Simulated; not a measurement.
# Se8Yb4Cd2, r2SCAN: a self-consistent calculation at fixed positions

Program: an electronic-structure code (development build), plane waves with its own PAW datasets. The cell is a known structure type with other elements put in, then strained and with its atoms displaced. It was generated, and needn't be a real material.

## Input

Lengths are in Å, energies in eV and positions fractional. Keys for the starting density, mixing and convergence are left out.

```yaml
crystal:
  lattice:
    - [-0.01542, 5.85173, 5.820774]
    - [5.766288, 0.02971, 5.775644]
    - [5.783598, 5.823909, 0.012401]
  atoms:
    - { symbol: Se, position: [0.390433, 0.354374, 0.392002] }
    - { symbol: Se, position: [0.407685, 0.897807, 0.853736] }
    - { symbol: Se, position: [0.377631, 0.362426, 0.880906] }
    - { symbol: Se, position: [0.86002, 0.410507, 0.851965] }
    - { symbol: Se, position: [0.860531, 0.352983, 0.39622] }
    - { symbol: Se, position: [0.852108, 0.901893, 0.886546] }
    - { symbol: Se, position: [0.367863, 0.858877, 0.379287] }
    - { symbol: Se, position: [0.902778, 0.873406, 0.371142] }
    - { symbol: Yb, position: [0.599927, 0.65768, 0.614135] }
    - { symbol: Yb, position: [0.141505, 0.613681, 0.602071] }
    - { symbol: Yb, position: [0.642407, 0.635959, 0.120302] }
    - { symbol: Yb, position: [0.634472, 0.128913, 0.620609] }
    - { symbol: Cd, position: [0.995173, 0.003491, 0.984313] }
    - { symbol: Cd, position: [0.255117, 0.243694, 0.244686] }
kpoints:
  mp_grid: { grid: [3, 3, 3], shift: [0.0, 0.5, 0.5] }
magnetization:
  spin_polarized: false
scf:
  occupations: { method: cold, width: 0.0699 }
  lower_state_search: standard
hamiltonian:
  pseudopotentials: { kind: paw }
  xc: r2scan
basis:
  ecutwfc: 500
```

## Result

- Free energy: -115604.0004 eV per cell, -8257.4286 eV per atom (its zero depends on the PAW datasets)
- Energy extrapolated to zero smearing: -115604.0072 eV per cell
- Valence electrons: 264
- k-points at the start of the run: 14
- Spin: not polarised

Electrons near each atom are the smooth valence density's integral over a sphere (radii in Å: Se 1.40, Yb 1.40, Cd 1.40). The spheres may overlap, only waves up to 11 Å⁻¹ are summed, and the values aren't ionic charges.

| Atom | Electrons |
|---|---|
| Se 1 | 15.12 |
| Se 2 | 15.13 |
| Se 3 | 15.13 |
| Se 4 | 15.08 |
| Se 5 | 15.13 |
| Se 6 | 15.25 |
| Se 7 | 15.21 |
| Se 8 | 15.11 |
| Yb 9 | 21.93 |
| Yb 10 | 21.99 |
| Yb 11 | 21.93 |
| Yb 12 | 22.08 |
| Cd 13 | 18.81 |
| Cd 14 | 18.78 |

Long-wave Fourier components of the smooth valence density, as the integral over the cell of the density times exp(-iG·r), in electrons:

| h k l | d, Å | Re | Im |
|---|---|---|---|
| 1 0 0 | 6.730 | -18.8 | 15.9 |
| 1 1 1 | 6.706 | -20.8 | -14.2 |
| 0 0 1 | 6.688 | -19.4 | 15.1 |
| 0 1 0 | 6.661 | -5.17 | 11.2 |
| 1 0 1 | 5.823 | -1.61 | 2.18 |
| 1 1 0 | 5.792 | -2.33 | 1.60 |
| 0 1 1 | 5.783 | 6.60 | 0.42 |
| 2 1 1 | 4.127 | 31.6 | -4.14 |
| 1 1 2 | 4.104 | 31.0 | 17.2 |
| 1 0 -1 | 4.104 | 33.0 | 12.1 |
| 1 -1 0 | 4.102 | 29.9 | 5.25 |
| 0 1 -1 | 4.086 | 30.4 | -2.08 |
| 1 2 1 | 4.081 | 30.6 | 7.66 |
| 2 0 1 | 3.518 | 28.5 | 40.5 |

This state isn't known to be the ground state.
